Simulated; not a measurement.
# Yb2Au2, r2SCAN: a self-consistent calculation at fixed positions

Program: an electronic-structure code (development build), plane waves with its own PAW datasets. The cell matches entry 1510320 of the Crystallography Open Database, at 0.999 times its volume per atom.

## Input

Lengths are in Å, energies in eV and positions fractional. Keys for the starting density, mixing and convergence are left out.

```yaml
crystal:
  lattice:
    - [3.58234705, 0.0, 3.58234705]
    - [0.0, 3.58234705, 0.0]
    - [3.58234705, 0.0, -3.58234705]
  atoms:
    - { symbol: Yb, position: [0.0, 0.5, 0.5] }
    - { symbol: Yb, position: [0.5, 0.5, 0.0] }
    - { symbol: Au, position: [0.0, 0.0, 0.0] }
    - { symbol: Au, position: [0.5, 0.0, 0.5] }
kpoints:
  mp_grid: { grid: [4, 5, 4], shift: [0.0, 0.5, 0.0] }
magnetization:
  spin_polarized: false
scf:
  occupations: { method: fermi_dirac }
hamiltonian:
  pseudopotentials: { kind: paw }
  xc: r2scan
basis:
  ecutwfc: 500
```

## Result

- Free energy: -53942.5022 eV per cell, -13485.6255 eV per atom (its zero depends on the PAW datasets)
- Energy extrapolated to zero smearing: -53942.3948 eV per cell
- Valence electrons: 86
- k-points at the start of the run: 18
- Spin: not polarised

Electrons near each atom are the smooth valence density's integral over a sphere (radii in Å: Yb 1.40, Au 1.40). The spheres may overlap, only waves up to 11 Å⁻¹ are summed, and the values aren't ionic charges.

| Atom | Electrons |
|---|---|
| Yb 1 | 22.04 |
| Yb 2 | 22.04 |
| Au 3 | 17.91 |
| Au 4 | 17.91 |

Long-wave Fourier components of the smooth valence density, as its integral over the cell times exp(-iG·r), in electrons:

| h k l | d, Å | Re | Im |
|---|---|---|---|
| 1 0 1 | 3.582 | -9.11 | 0.00 |
| 0 1 0 | 3.582 | -9.11 | 0.00 |
| 1 0 -1 | 3.582 | -9.11 | 0.00 |
| 1 1 1 | 2.533 | 49.1 | 0.00 |
| 1 -1 1 | 2.533 | 49.1 | 0.00 |
| 2 0 0 | 2.533 | 49.1 | 0.00 |
| 0 0 2 | 2.533 | 49.1 | 0.00 |
| 1 1 -1 | 2.533 | 49.1 | 0.00 |
| 1 -1 -1 | 2.533 | 49.1 | 0.00 |
| 0 1 2 | 2.068 | -10.1 | 0.00 |
| 0 1 -2 | 2.068 | -10.1 | 0.00 |
| 2 1 0 | 2.068 | -10.1 | 0.00 |
| 2 -1 0 | 2.068 | -10.1 | 0.00 |
| 2 0 2 | 1.791 | 32.4 | 0.00 |

This state isn't known to be the ground state.
